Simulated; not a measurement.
# TlBiS2, r2SCAN: a self-consistent calculation at fixed positions

Program: an electronic-structure code (development build), plane waves with its own PAW datasets. The cell is strained, with displaced atoms. It was generated, and needn't be a real material.

## Input

Lengths are in Å, energies in eV and positions fractional. Keys for the starting density, mixing and convergence are left out.

```yaml
crystal:
  lattice:
    - [2.036347, 3.541424, -0.002397]
    - [-2.033493, 3.539776, 0.008992]
    - [-0.021183, -2.353635, 7.268936]
  atoms:
    - { symbol: Tl, position: [0.519158, 0.51949, 0.507788] }
    - { symbol: Bi, position: [0.01233, 0.012186, 0.014632] }
    - { symbol: S, position: [0.222166, 0.241082, 0.772766] }
    - { symbol: S, position: [0.761014, 0.735228, 0.236012] }
kpoints:
  mp_grid: { grid: [5, 5, 3], shift: [0.5, 0.0, 0.5] }
magnetization:
  spin_polarized: false
scf:
  occupations: { method: fermi_dirac }
  lower_state_search: "off"
hamiltonian:
  pseudopotentials: { kind: paw }
  xc: r2scan
basis:
  ecutwfc: 500
```

## Result

- Free energy: -25683.0182 eV per cell, -6420.7545 eV per atom (its zero depends on the PAW datasets)
- Energy extrapolated to zero smearing: -25683.0173 eV per cell
- Valence electrons: 40
- k-points at the start of the run: 38
- Spin: not polarised

Electrons near each atom are the smooth valence density's integral over a sphere (radii in Å: Tl 1.40, Bi 1.40, S 1.32). The spheres may overlap, only waves up to 11 Å⁻¹ are summed, and the values aren't ionic charges.

| Atom | Electrons |
|---|---|
| Tl 1 | 11.21 |
| Bi 2 | 12.58 |
| S 3 | 5.24 |
| S 4 | 5.26 |

Long-wave Fourier components of the smooth valence density, as the integral over the cell of the density times exp(-iG·r), in electrons:

| h k l | d, Å | Re | Im |
|---|---|---|---|
| 0 0 1 | 7.271 | 2.80 | -0.65 |
| 0 0 2 | 3.635 | 10.6 | -2.11 |
| 1 1 -1 | 3.494 | -0.30 | 0.76 |
| 0 1 0 | 3.485 | 0.91 | 0.29 |
| 1 0 0 | 3.482 | 1.84 | 0.31 |
| 1 1 0 | 3.369 | 9.95 | -3.98 |
| 1 0 -1 | 3.362 | 10.4 | -0.91 |
| 0 1 -1 | 3.350 | 10.2 | -1.06 |
| 0 1 1 | 2.970 | 19.6 | -2.19 |
| 1 1 -2 | 2.967 | 19.4 | 0.17 |
| 1 0 1 | 2.958 | 19.5 | -2.29 |
| 1 1 1 | 2.752 | 0.78 | 0.05 |
| 1 0 -2 | 2.749 | -0.77 | 0.73 |
| 0 1 -2 | 2.735 | -0.17 | 0.80 |

This state isn't known to be the ground state.
